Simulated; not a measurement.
# Cu2As2Mg2Ag2S2, r2SCAN: a self-consistent calculation at fixed positions

Program: an electronic-structure code (development build), plane waves with its own PAW datasets. The cell is a stack of two films. It was generated, and needn't be a real material.

## Input

Lengths are in Å, energies in eV and positions fractional. Keys for the starting density, mixing and convergence are left out.

```yaml
crystal:
  lattice:
    - [3.909524, 0.00183, -0.069727]
    - [0.00183, 4.015993, -0.076395]
    - [-0.211221, -0.231419, 11.542472]
  atoms:
    - { symbol: Cu, position: [0.564729, 0.687377, 0.272381], spin: 1.0 }
    - { symbol: Cu, position: [0.059385, 0.220385, 0.275676], spin: 1.0 }
    - { symbol: As, position: [0.110599, 0.694579, 0.109071] }
    - { symbol: As, position: [0.558727, 0.138816, 0.439788] }
    - { symbol: Mg, position: [0.076266, 0.645663, 0.412635] }
    - { symbol: Mg, position: [0.574574, 0.129222, 0.137781] }
    - { symbol: Ag, position: [0.877971, 0.168341, 0.661933] }
    - { symbol: Ag, position: [0.338795, 0.7519, 0.880028] }
    - { symbol: S, position: [0.268455, 0.698748, 0.685029] }
    - { symbol: S, position: [0.745377, 0.306544, 0.899665] }
kpoints:
  mp_grid: { grid: [5, 5, 2], shift: [0.0, 0.0, 0.5] }
magnetization:
  spin_polarized: true
scf:
  occupations: { method: fermi_dirac }
hamiltonian:
  pseudopotentials: { kind: paw }
  xc: r2scan
basis:
  ecutwfc: 500
```

## Result

- Free energy: -43863.8165 eV per cell, -4386.3816 eV per atom (its zero depends on the PAW datasets)
- Energy extrapolated to zero smearing: -43863.7261 eV per cell
- Valence electrons: 138
- k-points at the start of the run: 25
- Spin: collinear, with every site's spin moment under 0.01 μB

Electrons near each atom are the smooth valence density's integral over a sphere (radii in Å: Cu 1.40, As 1.40, Mg 1.40, Ag 1.40, S 1.32). The spheres may overlap, only waves up to 11 Å⁻¹ are summed, and the values aren't ionic charges.

| Atom | Electrons |
|---|---|
| Cu 1 | 18.67 |
| Cu 2 | 18.61 |
| As 3 | 14.04 |
| As 4 | 14.04 |
| Mg 5 | 9.10 |
| Mg 6 | 9.15 |
| Ag 7 | 17.97 |
| Ag 8 | 18.13 |
| S 9 | 5.35 |
| S 10 | 5.20 |

Long-wave Fourier components of the smooth valence density, as its integral over the cell times exp(-iG·r), in electrons:

| h k l | d, Å | Re | Im |
|---|---|---|---|
| 0 0 1 | 11.530 | -3.73 | -26.8 |
| 0 0 2 | 5.765 | -27.0 | 8.49 |
| 0 1 0 | 4.014 | 5.93 | 3.52 |
| 1 0 0 | 3.908 | 0.50 | -5.02 |
| 0 0 3 | 3.844 | 5.28 | 11.1 |
| 0 1 -1 | 3.837 | -7.58 | 15.6 |
| 0 1 1 | 3.745 | -4.84 | 26.8 |
| 1 0 -1 | 3.742 | -4.04 | -17.1 |
| 1 0 1 | 3.661 | -5.65 | -10.8 |
| 0 1 -2 | 3.356 | 15.0 | 11.0 |
| 1 0 -2 | 3.290 | -17.9 | 14.5 |
| 0 1 2 | 3.235 | -11.4 | -4.05 |
| 1 0 2 | 3.182 | 5.52 | -20.2 |
| 0 0 4 | 2.883 | -17.4 | 12.8 |

This state isn't known to be the ground state.
